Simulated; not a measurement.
# Si2LuRh2, PBE: a self-consistent calculation at fixed positions

Program: an electronic-structure code (development build), plane waves with its own PAW datasets. The cell is a known structure type with other elements put in, then strained and with its atoms displaced. It was generated, and needn't be a real material.

## Input

Lengths are in Å, energies in eV and positions fractional. Keys for the starting density, mixing and convergence are left out.

```yaml
crystal:
  lattice:
    - [-0.012074, 4.005746, -0.07025]
    - [3.908703, -0.012074, -0.154416]
    - [2.135692, 2.082081, -4.738916]
  atoms:
    - { symbol: Si, position: [0.364591, 0.354036, 0.26549] }
    - { symbol: Si, position: [0.624164, 0.622067, 0.743133] }
    - { symbol: Lu, position: [0.014855, 0.989036, 0.003288] }
    - { symbol: Rh, position: [0.746205, 0.251609, 0.502773] }
    - { symbol: Rh, position: [0.268315, 0.748437, 0.484244] }
kpoints:
  mp_grid: { grid: [5, 5, 4], shift: [0.5, 0.5, 0.5] }
magnetization:
  spin_polarized: false
scf:
  occupations: { method: fermi_dirac }
  lower_state_search: "off"
hamiltonian:
  pseudopotentials: { kind: paw }
  xc: pbe
basis:
  ecutwfc: 420
```

## Result

- Free energy: -28813.8782 eV per cell, -5762.7756 eV per atom (its zero depends on the PAW datasets)
- Energy extrapolated to zero smearing: -28813.8384 eV per cell
- Valence electrons: 67
- k-points at the start of the run: 50
- Spin: not polarised

Electrons near each atom are the smooth valence density's integral over a sphere (radii in Å: Si 1.40, Lu 1.40, Rh 1.40). The spheres may overlap, only waves up to 11 Å⁻¹ are summed, and the values aren't ionic charges.

| Atom | Electrons |
|---|---|
| Si 1 | 4.60 |
| Si 2 | 4.35 |
| Lu 3 | 22.98 |
| Rh 4 | 17.00 |
| Rh 5 | 17.00 |

Long-wave Fourier components of the smooth valence density, as its integral over the cell times exp(-iG·r), in electrons:

| h k l | d, Å | Re | Im |
|---|---|---|---|
| 0 0 1 | 4.613 | -7.06 | -1.56 |
| 1 0 1 | 3.723 | 16.9 | -2.22 |
| 0 1 1 | 3.699 | 18.4 | 0.87 |
| 1 0 0 | 3.625 | 14.8 | -1.79 |
| 0 1 0 | 3.493 | 16.3 | 1.12 |
| 1 -1 0 | 2.805 | -2.13 | -1.82 |
| 1 1 1 | 2.782 | -2.01 | -0.47 |
| 0 1 2 | 2.515 | 13.9 | 0.26 |
| 1 0 2 | 2.483 | 16.7 | -2.02 |
| 1 1 2 | 2.474 | 32.7 | -0.38 |
| 1 -1 -1 | 2.432 | 31.8 | -3.58 |
| 1 0 -1 | 2.397 | 17.6 | -1.21 |
| 1 -1 1 | 2.363 | 31.0 | -2.71 |
| 0 1 -1 | 2.326 | 14.1 | 1.39 |

This state isn't known to be the ground state.
